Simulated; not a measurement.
# CuLu, RPBE with spin-orbit coupling: a self-consistent calculation at fixed positions

Program: an electronic-structure code (development build), plane waves with its own PAW datasets. The cell is a known structure type with other elements put in, then strained and with its atoms displaced. It was generated, and needn't be a real material.

## Input

Lengths are in Å, energies in eV and positions fractional. Keys for the starting density, mixing and convergence are left out.

```yaml
crystal:
  lattice:
    - [3.155754, 0.051286, 0.080509]
    - [0.051286, 3.289267, 0.025777]
    - [0.080509, 0.025777, 3.163472]
  atoms:
    - { symbol: Cu, position: [0.001809, 0.944528, 0.984399], spin: 1, spin_axis: [0.02544, 0.00815, 0.99964] }
    - { symbol: Lu, position: [0.429105, 0.409557, 0.484848] }
kpoints:
  mp_grid: { grid: [6, 6, 6], shift: [0.0, 0.5, 0.0] }
magnetization:
  noncollinear: true
  spin_orbit: true
scf:
  occupations: { method: fermi_dirac }
hamiltonian:
  pseudopotentials: { kind: paw_fr }
  xc: rpbe
basis:
  ecutwfc: 420
```

## Result

- Free energy: -21392.4601 eV per cell, -10696.2301 eV per atom (its zero depends on the PAW datasets)
- Energy extrapolated to zero smearing: -21392.4432 eV per cell
- Valence electrons: 44
- k-points at the start of the run: 216
- Spin: spinor wavefunctions, with every site's spin moment under 0.01 μB

Electrons near each atom are the smooth valence density's integral over a sphere (radii in Å: Cu 1.40, Lu 1.40). The spheres may overlap, only waves up to 11 Å⁻¹ are summed, and the values aren't ionic charges.

| Atom | Electrons |
|---|---|
| Cu 1 | 18.87 |
| Lu 2 | 23.20 |

Long-wave Fourier components of the smooth valence density, as the integral over the cell of the density times exp(-iG·r), in electrons:

| h k l | d, Å | Re | Im |
|---|---|---|---|
| 0 1 0 | 3.288 | -0.98 | -4.57 |
| 0 0 1 | 3.160 | -2.78 | -0.22 |
| 1 0 0 | 3.151 | -1.05 | -7.82 |
| 1 1 0 | 2.311 | 19.4 | 16.3 |
| 0 1 1 | 2.295 | 22.5 | 14.2 |
| 1 0 1 | 2.290 | 24.6 | 8.39 |
| 0 1 -1 | 2.262 | 24.5 | 9.46 |
| 1 -1 0 | 2.240 | 25.4 | -6.04 |
| 1 0 -1 | 2.177 | 24.8 | 3.34 |
| 1 1 1 | 1.909 | 4.46 | -6.19 |
| 1 -1 1 | 1.850 | -1.39 | -2.41 |
| 1 1 -1 | 1.825 | 3.19 | -6.59 |
| 1 -1 -1 | 1.806 | -1.73 | -2.13 |
| 0 2 0 | 1.644 | 11.4 | 15.0 |

This state isn't known to be the ground state.
